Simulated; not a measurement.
# Sr3WO6, r2SCAN: a self-consistent calculation at fixed positions

Program: an electronic-structure code (development build), plane waves with its own PAW datasets. The cell is a known structure type with other elements put in, at an estimated volume. It was generated, and needn't be a real material.

## Input

Lengths are in Å, energies in eV and positions fractional. Keys for the starting density, mixing and convergence are left out.

```yaml
crystal:
  lattice:
    - [0.0, 4.072336, 4.072336]
    - [4.072336, 0.0, 4.072336]
    - [4.072336, 4.072336, 0.0]
  atoms:
    - { symbol: Sr, position: [0.5, 0.5, 0.5] }
    - { symbol: W, position: [0.0, 0.0, 0.0] }
    - { symbol: O, position: [0.75, 0.25, 0.25] }
    - { symbol: O, position: [0.25, 0.75, 0.25] }
    - { symbol: O, position: [0.25, 0.75, 0.75] }
    - { symbol: O, position: [0.75, 0.25, 0.75] }
    - { symbol: O, position: [0.25, 0.25, 0.75] }
    - { symbol: O, position: [0.75, 0.75, 0.25] }
    - { symbol: Sr, position: [0.25, 0.25, 0.25] }
    - { symbol: Sr, position: [0.75, 0.75, 0.75] }
kpoints:
  mp_grid: { grid: [4, 4, 4], shift: [0.0, 0.0, 0.0] }
magnetization:
  spin_polarized: false
scf:
  occupations: { method: tetrahedron }
  lower_state_search: "off"
hamiltonian:
  pseudopotentials: { kind: paw }
  xc: r2scan
basis:
  ecutwfc: 500
```

## Result

- Free energy: -24481.4128 eV per cell, -2448.1413 eV per atom (its zero depends on the PAW datasets)
- Valence electrons: 80
- k-points at the start of the run: 8
- Spin: not polarised

Electrons near each atom are the smooth valence density's integral over a sphere (radii in Å: Sr 1.40, W 1.40, O 0.95). The spheres may overlap, only waves up to 11 Å⁻¹ are summed, and the values aren't ionic charges.

| Atom | Electrons |
|---|---|
| Sr 1 | 9.44 |
| W 2 | 12.62 |
| O 3 | 5.76 |
| O 4 | 5.76 |
| O 5 | 5.76 |
| O 6 | 5.76 |
| O 7 | 5.76 |
| O 8 | 5.76 |
| Sr 9 | 7.96 |
| Sr 10 | 7.96 |

Long-wave Fourier components of the smooth valence density, as the integral over the cell of the density times exp(-iG·r), in electrons:

| h k l | d, Å | Re | Im |
|---|---|---|---|
| 0 0 1 | 4.702 | 3.01 | 0.00 |
| 0 1 0 | 4.702 | 3.01 | 0.00 |
| 1 0 0 | 4.702 | 3.01 | 0.00 |
| 1 1 1 | 4.702 | 3.01 | 0.00 |
| 0 1 1 | 4.072 | 13.9 | 0.00 |
| 1 0 1 | 4.072 | 13.9 | 0.00 |
| 1 1 0 | 4.072 | 13.9 | 0.00 |
| 0 1 -1 | 2.880 | 11.2 | 0.00 |
| 1 0 -1 | 2.880 | 11.2 | 0.00 |
| 1 1 2 | 2.880 | 11.2 | 0.00 |
| 1 2 1 | 2.880 | 11.2 | 0.00 |
| 1 -1 0 | 2.880 | 11.2 | 0.00 |
| 2 1 1 | 2.880 | 11.2 | 0.00 |
| 0 1 2 | 2.456 | 1.86 | 0.00 |

This state isn't known to be the ground state.
